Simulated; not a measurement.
# O4Ag2Na6, LDA with spin-orbit coupling: a self-consistent calculation at fixed positions

Program: an electronic-structure code (development build), plane waves with its own PAW datasets. The cell matches entry 1528854 of the Crystallography Open Database, at 0.993 times its volume per atom.

## Input

Lengths are in Å, energies in eV and positions fractional. Keys for the starting density, mixing and convergence are left out.

```yaml
crystal:
  lattice:
    - [0.0, 0.0, 5.906627]
    - [5.447666, 0.0, 0.0]
    - [2.723833, 5.437689, -2.953314]
  atoms:
    - { symbol: O, position: [0.135, 0.135, 0.27] }
    - { symbol: O, position: [0.865, 0.865, 0.73] }
    - { symbol: O, position: [0.365, 0.405, 0.73] }
    - { symbol: O, position: [0.635, 0.595, 0.27] }
    - { symbol: Ag, position: [0.0, 0.0, 0.0] }
    - { symbol: Ag, position: [0.5, 0.0, 0.0] }
    - { symbol: Na, position: [0.49, 0.76, 0.48] }
    - { symbol: Na, position: [0.01, 0.24, 0.52] }
    - { symbol: Na, position: [0.51, 0.24, 0.52] }
    - { symbol: Na, position: [0.99, 0.76, 0.48] }
    - { symbol: Na, position: [0.25, 0.5, 0.0] }
    - { symbol: Na, position: [0.75, 0.5, 0.0] }
kpoints:
  mp_grid: { grid: [4, 4, 4], shift: [0.0, 0.0, 0.5] }
magnetization:
  noncollinear: true
  spin_orbit: true
scf:
  occupations: { method: cold, width: 0.0299 }
hamiltonian:
  pseudopotentials: { kind: paw_fr }
  xc: lda
basis:
  ecutwfc: 420
```

## Result

- Free energy: -25944.3846 eV per cell, -2162.0321 eV per atom (its zero depends on the PAW datasets)
- Energy extrapolated to zero smearing: -25944.3846 eV per cell
- Valence electrons: 116
- k-points at the start of the run: 64 (the crystal's symmetry wasn't imposed)
- Spin: spinor wavefunctions, with every site's spin moment under 0.01 μB

Electrons near each atom are the smooth valence density's integral over a sphere (radii in Å: O 0.95, Ag 1.40, Na 1.40). The spheres may overlap, only waves up to 11 Å⁻¹ are summed, and the values aren't ionic charges.

| Atom | Electrons |
|---|---|
| O 1 | 5.56 |
| O 2 | 5.56 |
| O 3 | 5.56 |
| O 4 | 5.56 |
| Ag 5 | 18.22 |
| Ag 6 | 18.22 |
| Na 7 | 8.49 |
| Na 8 | 8.49 |
| Na 9 | 8.49 |
| Na 10 | 8.49 |
| Na 11 | 8.44 |
| Na 12 | 8.44 |

Long-wave Fourier components of the smooth valence density, as its integral over the cell times exp(-iG·r), in electrons:

| h k l | d, Å | Re | Im |
|---|---|---|---|
| 0 0 1 | 5.438 | 14.6 | 0.00 |
| 0 1 0 | 4.871 | 16.6 | 0.00 |
| 0 1 1 | 4.871 | 16.6 | 0.00 |
| 1 1 -1 | 3.224 | 18.8 | 0.00 |
| 1 -1 -2 | 3.224 | -18.8 | 0.00 |
| 1 1 1 | 3.224 | -18.8 | 0.00 |
| 1 -1 0 | 3.224 | 18.8 | 0.00 |
| 0 1 2 | 3.018 | 8.85 | 0.00 |
| 0 1 -1 | 3.018 | 8.85 | 0.00 |
| 2 0 -1 | 2.953 | 2.87 | 0.00 |
| 0 2 1 | 2.724 | 45.5 | 0.00 |
| 0 0 2 | 2.719 | 44.7 | 0.00 |
| 2 0 -2 | 2.595 | 32.5 | 0.00 |
| 2 0 0 | 2.595 | 32.5 | 0.00 |

This state isn't known to be the ground state.
